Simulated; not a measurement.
# LiAl2O5ZnCl, PBE: a self-consistent calculation at fixed positions

Program: an electronic-structure code (development build), plane waves with its own PAW datasets. The cell is a crystal's, with a point defect. It was generated, and needn't be a real material.

## Input

Lengths are in Å, energies in eV and positions fractional. Keys for the starting density, mixing and convergence are left out.

```yaml
crystal:
  lattice:
    - [5.027023, 0.052039, 0.041279]
    - [-2.468445, 4.50044, -0.022926]
    - [0.057925, -0.003705, 7.062144]
  atoms:
    - { symbol: Li, position: [0.002167, 0.9948, 0.003552] }
    - { symbol: Al, position: [0.320204, 0.657134, 0.995463] }
    - { symbol: Al, position: [0.66268, 0.332531, 0.998602] }
    - { symbol: O, position: [0.006209, 0.632949, 0.130839] }
    - { symbol: O, position: [0.361369, 0.361873, 0.130776] }
    - { symbol: Zn, position: [0.642034, 0.994933, 0.139575] }
    - { symbol: O, position: [0.362797, 0.003415, 0.865083] }
    - { symbol: O, position: [0.629858, 0.61737, 0.87092] }
    - { symbol: O, position: [0.004163, 0.369926, 0.85307] }
    - { symbol: Cl, position: [0.00871, 0.005126, 0.505018] }
kpoints:
  mp_grid: { grid: [4, 4, 3], shift: [0.0, 0.5, 0.5] }
magnetization:
  spin_polarized: false
scf:
  occupations: { method: fermi_dirac }
  lower_state_search: "off"
hamiltonian:
  pseudopotentials: { kind: paw }
  xc: pbe
basis:
  ecutwfc: 420
```

## Result

- Free energy: -8509.4473 eV per cell, -850.9447 eV per atom (its zero depends on the PAW datasets)
- Energy extrapolated to zero smearing: -8509.2995 eV per cell
- Valence electrons: 58
- k-points at the start of the run: 24
- Spin: not polarised

Electrons near each atom are the smooth valence density's integral over a sphere (radii in Å: Li 1.40, Al 1.40, O 0.95, Zn 1.40, Cl 1.28). The spheres may overlap, only waves up to 11 Å⁻¹ are summed, and the values aren't ionic charges.

| Atom | Electrons |
|---|---|
| Li 1 | 3.57 |
| Al 2 | 4.29 |
| Al 3 | 4.29 |
| O 4 | 5.63 |
| O 5 | 5.61 |
| Zn 6 | 11.35 |
| O 7 | 5.57 |
| O 8 | 5.62 |
| O 9 | 5.55 |
| Cl 10 | 5.87 |

Long-wave Fourier components of the smooth valence density, as its integral over the cell times exp(-iG·r), in electrons:

| h k l | d, Å | Re | Im |
|---|---|---|---|
| 0 0 1 | 7.061 | 26.7 | -3.45 |
| 0 1 0 | 4.526 | 6.46 | -0.35 |
| 1 0 0 | 4.432 | 0.02 | 2.68 |
| 1 -1 0 | 4.356 | 0.07 | 3.21 |
| 0 1 -1 | 3.813 | -3.85 | 4.12 |
| 0 1 1 | 3.808 | -2.47 | -3.43 |
| 1 0 1 | 3.778 | -4.48 | 4.16 |
| 1 -1 1 | 3.732 | -3.34 | 3.48 |
| 1 0 -1 | 3.731 | -10.1 | -0.23 |
| 1 -1 -1 | 3.683 | -9.56 | -0.06 |
| 0 0 2 | 3.531 | 3.57 | -4.55 |
| 0 1 -2 | 2.785 | 3.65 | 4.90 |
| 0 1 2 | 2.782 | 4.40 | -3.67 |
| 1 0 2 | 2.780 | 7.51 | 0.95 |

This state isn't known to be the ground state.
